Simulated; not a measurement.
# Rb2CdSe2O6, a composed functional: a self-consistent calculation at fixed positions

Program: an electronic-structure code (development build), plane waves with its own PAW datasets. The cell is a known structure type with other elements put in, at an estimated volume. It was generated, and needn't be a real material.

## Input

Lengths are in Å, energies in eV and positions fractional. Keys for the starting density, mixing and convergence are left out.

```yaml
crystal:
  lattice:
    - [5.778051, 0.0, 0.0]
    - [-2.889025, 5.003939, 0.0]
    - [0.0, -3.335956, 6.405498]
  atoms:
    - { symbol: Rb, position: [0.80396, 0.60782, 0.41178] }
    - { symbol: Rb, position: [0.19604, 0.39218, 0.58822] }
    - { symbol: Cd, position: [0.0, 0.0, 0.0] }
    - { symbol: Se, position: [0.624, 0.2479, 0.8719] }
    - { symbol: Se, position: [0.376, 0.7521, 0.1281] }
    - { symbol: O, position: [0.74196, 0.01822, 0.76018] }
    - { symbol: O, position: [0.74196, 0.48392, 0.76018] }
    - { symbol: O, position: [0.27626, 0.01822, 0.76018] }
    - { symbol: O, position: [0.25804, 0.98178, 0.23982] }
    - { symbol: O, position: [0.72374, 0.98178, 0.23982] }
    - { symbol: O, position: [0.25804, 0.51608, 0.23982] }
kpoints:
  mp_grid: { grid: [4, 4, 3], shift: [0.0, 0.0, 0.5] }
magnetization:
  spin_polarized: false
scf:
  occupations: { method: fermi_dirac }
  lower_state_search: "off"
hamiltonian:
  pseudopotentials: { kind: paw }
  xc: { exchange: rpbe, correlation: lda }
basis:
  ecutwfc: 420
```

## Result

- Free energy: -29437.7131 eV per cell, -2676.1557 eV per atom (its zero depends on the PAW datasets)
- Energy extrapolated to zero smearing: -29437.7131 eV per cell
- Valence electrons: 106
- k-points at the start of the run: 26
- Spin: not polarised

Electrons near each atom are the smooth valence density's integral over a sphere (radii in Å: Rb 1.40, Cd 1.40, Se 1.40, O 0.95). The spheres may overlap, only waves up to 11 Å⁻¹ are summed, and the values aren't ionic charges.

| Atom | Electrons |
|---|---|
| Rb 1 | 7.50 |
| Rb 2 | 7.50 |
| Cd 3 | 18.59 |
| Se 4 | 16.76 |
| Se 5 | 16.76 |
| O 6 | 5.78 |
| O 7 | 5.78 |
| O 8 | 5.78 |
| O 9 | 5.78 |
| O 10 | 5.78 |
| O 11 | 5.78 |

Long-wave Fourier components of the smooth valence density, as its integral over the cell times exp(-iG·r), in electrons:

| h k l | d, Å | Re | Im |
|---|---|---|---|
| 0 0 1 | 6.405 | 27.4 | 0.00 |
| 1 -1 0 | 4.843 | -0.73 | 0.00 |
| 0 1 -1 | 4.843 | -0.71 | 0.00 |
| 1 0 0 | 4.843 | -0.71 | 0.00 |
| 1 0 -1 | 4.438 | 17.7 | 0.00 |
| 0 1 0 | 4.438 | 17.7 | 0.00 |
| 1 -1 1 | 4.438 | 17.7 | 0.00 |
| 1 -1 -1 | 3.466 | -16.2 | 0.00 |
| 0 1 -2 | 3.466 | -16.2 | 0.00 |
| 1 0 1 | 3.466 | -16.2 | 0.00 |
| 0 0 2 | 3.203 | -10.5 | 0.00 |
| 0 1 1 | 3.048 | 41.1 | 0.00 |
| 1 0 -2 | 3.048 | 41.1 | 0.00 |
| 1 -1 2 | 3.048 | 41.1 | 0.00 |

This state isn't known to be the ground state.
